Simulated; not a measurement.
# Ni4P8, r2SCAN: a self-consistent calculation at fixed positions

Program: an electronic-structure code (development build), plane waves with its own PAW datasets. The cell is a slab in vacuum. It was generated, and needn't be a real material.

## Input

Lengths are in Å, energies in eV and positions fractional. Keys for the starting density, mixing and convergence are left out.

```yaml
crystal:
  lattice:
    - [5.667623, 0.0, 0.0]
    - [-1.170055, -4.164373, 0.0]
    - [0.0, 0.0, 16.224311]
  atoms:
    - { symbol: Ni, position: [0.212445, 0.153012, 0.157678] }
    - { symbol: Ni, position: [0.595648, 0.444809, 0.390053] }
    - { symbol: Ni, position: [0.706658, 0.691155, 0.142587] }
    - { symbol: Ni, position: [0.071112, 0.912199, 0.381386] }
    - { symbol: P, position: [0.940651, 0.642973, 0.015013] }
    - { symbol: P, position: [0.221666, 0.90085, 0.253687] }
    - { symbol: P, position: [0.963911, 0.404606, 0.221585] }
    - { symbol: P, position: [0.301794, 0.676856, 0.452727] }
    - { symbol: P, position: [0.260535, 0.523675, 0.02856] }
    - { symbol: P, position: [0.58456, 0.738854, 0.275354] }
    - { symbol: P, position: [0.446247, 0.905058, 0.098731] }
    - { symbol: P, position: [0.841241, 0.199356, 0.326147] }
kpoints:
  mp_grid: { grid: [4, 4, 1], shift: [0.5, 0.5, 0.0] }
magnetization:
  spin_polarized: false
scf:
  occupations: { method: fermi_dirac, width: 0.0194 }
  lower_state_search: "off"
hamiltonian:
  pseudopotentials: { kind: paw }
  xc: r2scan
basis:
  ecutwfc: 500
```

## Result

- Free energy: -29450.2206 eV per cell, -2454.1850 eV per atom (its zero depends on the PAW datasets)
- Energy extrapolated to zero smearing: -29450.2142 eV per cell
- Valence electrons: 112
- k-points at the start of the run: 8
- Spin: not polarised

Electrons near each atom are the smooth valence density's integral over a sphere (radii in Å: Ni 1.38, P 1.39). The spheres may overlap, only waves up to 11 Å⁻¹ are summed, and the values aren't ionic charges.

| Atom | Electrons |
|---|---|
| Ni 1 | 18.31 |
| Ni 2 | 17.59 |
| Ni 3 | 17.84 |
| Ni 4 | 17.79 |
| P 5 | 4.43 |
| P 6 | 5.22 |
| P 7 | 5.04 |
| P 8 | 4.19 |
| P 9 | 4.92 |
| P 10 | 4.65 |
| P 11 | 5.06 |
| P 12 | 5.22 |

Long-wave Fourier components of the smooth valence density, as its integral over the cell times exp(-iG·r), in electrons:

| h k l | d, Å | Re | Im |
|---|---|---|---|
| 0 0 1 | 16.224 | 0.70 | -76.2 |
| 0 0 2 | 8.112 | -7.72 | 1.06 |
| 1 0 0 | 5.456 | 2.26 | -2.82 |
| 0 0 3 | 5.408 | -5.89 | -35.7 |
| 1 0 1 | 5.172 | 0.13 | -3.95 |
| 1 0 -1 | 5.172 | 0.86 | -0.20 |
| 1 0 2 | 4.527 | -6.42 | 2.07 |
| 1 0 -2 | 4.527 | 0.81 | -4.74 |
| 0 1 0 | 4.164 | -1.00 | 11.7 |
| 0 0 4 | 4.056 | -43.9 | 20.9 |
| 0 1 1 | 4.034 | 5.79 | -1.50 |
| 0 1 -1 | 4.034 | -4.46 | 5.65 |
| 1 -1 0 | 3.851 | 36.7 | -26.2 |
| 1 0 3 | 3.841 | 8.03 | 8.92 |

This state isn't known to be the ground state.
